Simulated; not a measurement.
# Sr2S2Si2Li2Ga2, r2SCAN: a self-consistent calculation at fixed positions

Program: an electronic-structure code (development build), plane waves with its own PAW datasets. The cell is a stack of two films. It was generated, and needn't be a real material.

## Input

Lengths are in Å, energies in eV and positions fractional. Keys for the starting density, mixing and convergence are left out.

```yaml
crystal:
  lattice:
    - [4.191457, 0.015836, 0.030646]
    - [2.082014, -3.665375, 0.094004]
    - [0.105357, -0.312342, 14.52725]
  atoms:
    - { symbol: Sr, position: [0.592058, 0.43155, 0.053197] }
    - { symbol: Sr, position: [0.196881, 0.135369, 0.305549] }
    - { symbol: S, position: [0.843027, 0.803829, 0.183865] }
    - { symbol: S, position: [0.561553, 0.46514, 0.420712] }
    - { symbol: Si, position: [0.38327, 0.600081, 0.698808] }
    - { symbol: Si, position: [0.719041, 0.940459, 0.920554] }
    - { symbol: Li, position: [0.769809, 0.903337, 0.580551] }
    - { symbol: Li, position: [0.038978, 0.236821, 0.806154] }
    - { symbol: Ga, position: [0.072578, 0.253377, 0.627552] }
    - { symbol: Ga, position: [0.384617, 0.548586, 0.863118] }
kpoints:
  mp_grid: { grid: [5, 5, 2], shift: [0.5, 0.0, 0.0] }
magnetization:
  spin_polarized: false
scf:
  occupations: { method: fermi_dirac }
  lower_state_search: "off"
hamiltonian:
  pseudopotentials: { kind: paw }
  xc: r2scan
basis:
  ecutwfc: 500
```

## Result

- Free energy: -18197.4774 eV per cell, -1819.7477 eV per atom (its zero depends on the PAW datasets)
- Energy extrapolated to zero smearing: -18197.4439 eV per cell
- Valence electrons: 72
- k-points at the start of the run: 26
- Spin: not polarised

Electrons near each atom are the smooth valence density's integral over a sphere (radii in Å: Sr 1.40, S 1.32, Si 1.40, Li 1.40, Ga 1.40). The spheres may overlap, only waves up to 11 Å⁻¹ are summed, and the values aren't ionic charges.

| Atom | Electrons |
|---|---|
| Sr 1 | 8.11 |
| Sr 2 | 8.05 |
| S 3 | 5.36 |
| S 4 | 5.21 |
| Si 5 | 3.26 |
| Si 6 | 3.34 |
| Li 7 | 2.66 |
| Li 8 | 2.89 |
| Ga 9 | 12.00 |
| Ga 10 | 12.37 |

Long-wave Fourier components of the smooth valence density, as its integral over the cell times exp(-iG·r), in electrons:

| h k l | d, Å | Re | Im |
|---|---|---|---|
| 0 0 1 | 14.516 | 2.99 | 8.06 |
| 0 0 2 | 7.258 | -4.16 | 0.98 |
| 0 0 3 | 4.839 | 4.01 | 10.0 |
| 0 1 0 | 3.671 | -11.4 | -10.1 |
| 1 0 0 | 3.652 | -2.22 | -6.70 |
| 0 0 4 | 3.629 | -19.8 | -6.96 |
| 1 1 0 | 3.627 | 8.18 | -6.80 |
| 0 1 1 | 3.596 | -5.20 | 0.54 |
| 1 0 -1 | 3.549 | -19.2 | 2.41 |
| 1 1 1 | 3.548 | 11.6 | 15.3 |
| 1 0 1 | 3.535 | -4.73 | 4.37 |
| 0 1 -1 | 3.523 | -11.1 | 16.7 |
| 1 1 -1 | 3.491 | 9.75 | 5.12 |
| 0 1 2 | 3.334 | -11.1 | -5.98 |

This state isn't known to be the ground state.
